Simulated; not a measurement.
# SiH6K2O6, r2SCAN: a self-consistent calculation at fixed positions

Program: an electronic-structure code (development build), plane waves with its own PAW datasets. The cell is a known structure type with other elements put in, at an estimated volume. It was generated, and needn't be a real material.

## Input

Lengths are in Å, energies in eV and positions fractional. Keys for the starting density, mixing and convergence are left out.

```yaml
crystal:
  lattice:
    - [3.182682, 1.837518, 4.156317]
    - [-3.182682, 1.837518, 4.156317]
    - [0.0, -3.675047, 4.156317]
  atoms:
    - { symbol: Si, position: [0.0, 0.0, 0.0] }
    - { symbol: H, position: [0.23731, 0.359005, 0.797866] }
    - { symbol: H, position: [0.797866, 0.23731, 0.359005] }
    - { symbol: H, position: [0.359005, 0.797866, 0.23731] }
    - { symbol: H, position: [0.76269, 0.640995, 0.202134] }
    - { symbol: H, position: [0.202134, 0.76269, 0.640995] }
    - { symbol: H, position: [0.640995, 0.202134, 0.76269] }
    - { symbol: K, position: [0.28715, 0.28715, 0.28715] }
    - { symbol: K, position: [0.71285, 0.71285, 0.71285] }
    - { symbol: O, position: [0.296, 0.1778, 0.7986] }
    - { symbol: O, position: [0.7986, 0.296, 0.1778] }
    - { symbol: O, position: [0.1778, 0.7986, 0.296] }
    - { symbol: O, position: [0.704, 0.8222, 0.2014] }
    - { symbol: O, position: [0.2014, 0.704, 0.8222] }
    - { symbol: O, position: [0.8222, 0.2014, 0.704] }
kpoints:
  mp_grid: { grid: [4, 4, 4], shift: [0.5, 0.5, 0.5] }
magnetization:
  spin_polarized: false
scf:
  occupations: { method: gaussian, width: 0.0124 }
  lower_state_search: "off"
hamiltonian:
  pseudopotentials: { kind: paw }
  xc: r2scan
basis:
  ecutwfc: 500
```

## Result

- Free energy: -7238.0507 eV per cell, -482.5367 eV per atom (its zero depends on the PAW datasets)
- Energy extrapolated to zero smearing: -7238.0507 eV per cell
- Valence electrons: 64
- k-points at the start of the run: 12
- Spin: not polarised

Electrons near each atom are the smooth valence density's integral over a sphere (radii in Å: Si 1.40, H 0.66, K 1.40, O 0.95). The spheres may overlap, only waves up to 11 Å⁻¹ are summed, and the values aren't ionic charges.

| Atom | Electrons |
|---|---|
| Si 1 | 3.73 |
| H 2 | 1.13 |
| H 3 | 1.13 |
| H 4 | 1.13 |
| H 5 | 1.13 |
| H 6 | 1.13 |
| H 7 | 1.13 |
| K 8 | 7.87 |
| K 9 | 7.87 |
| O 10 | 5.88 |
| O 11 | 5.88 |
| O 12 | 5.88 |
| O 13 | 5.88 |
| O 14 | 5.88 |
| O 15 | 5.88 |

Long-wave Fourier components of the smooth valence density, as its integral over the cell times exp(-iG·r), in electrons:

| h k l | d, Å | Re | Im |
|---|---|---|---|
| 0 0 1 | 5.042 | 3.66 | 0.00 |
| 0 1 0 | 5.042 | 3.66 | 0.00 |
| 1 0 0 | 5.042 | 3.66 | 0.00 |
| 1 1 1 | 4.156 | 2.40 | 0.00 |
| 0 1 1 | 4.130 | -0.07 | 0.00 |
| 1 1 0 | 4.130 | -0.07 | 0.00 |
| 1 0 1 | 4.130 | -0.07 | 0.00 |
| 0 1 -1 | 3.183 | 1.08 | 0.00 |
| 1 0 -1 | 3.183 | 1.08 | 0.00 |
| 1 -1 0 | 3.183 | 1.08 | 0.00 |
| 1 2 1 | 2.713 | -2.60 | 0.00 |
| 2 1 1 | 2.713 | -2.60 | 0.00 |
| 1 1 2 | 2.713 | -2.60 | 0.00 |
| 1 1 -1 | 2.691 | -1.00 | 0.00 |

This state isn't known to be the ground state.
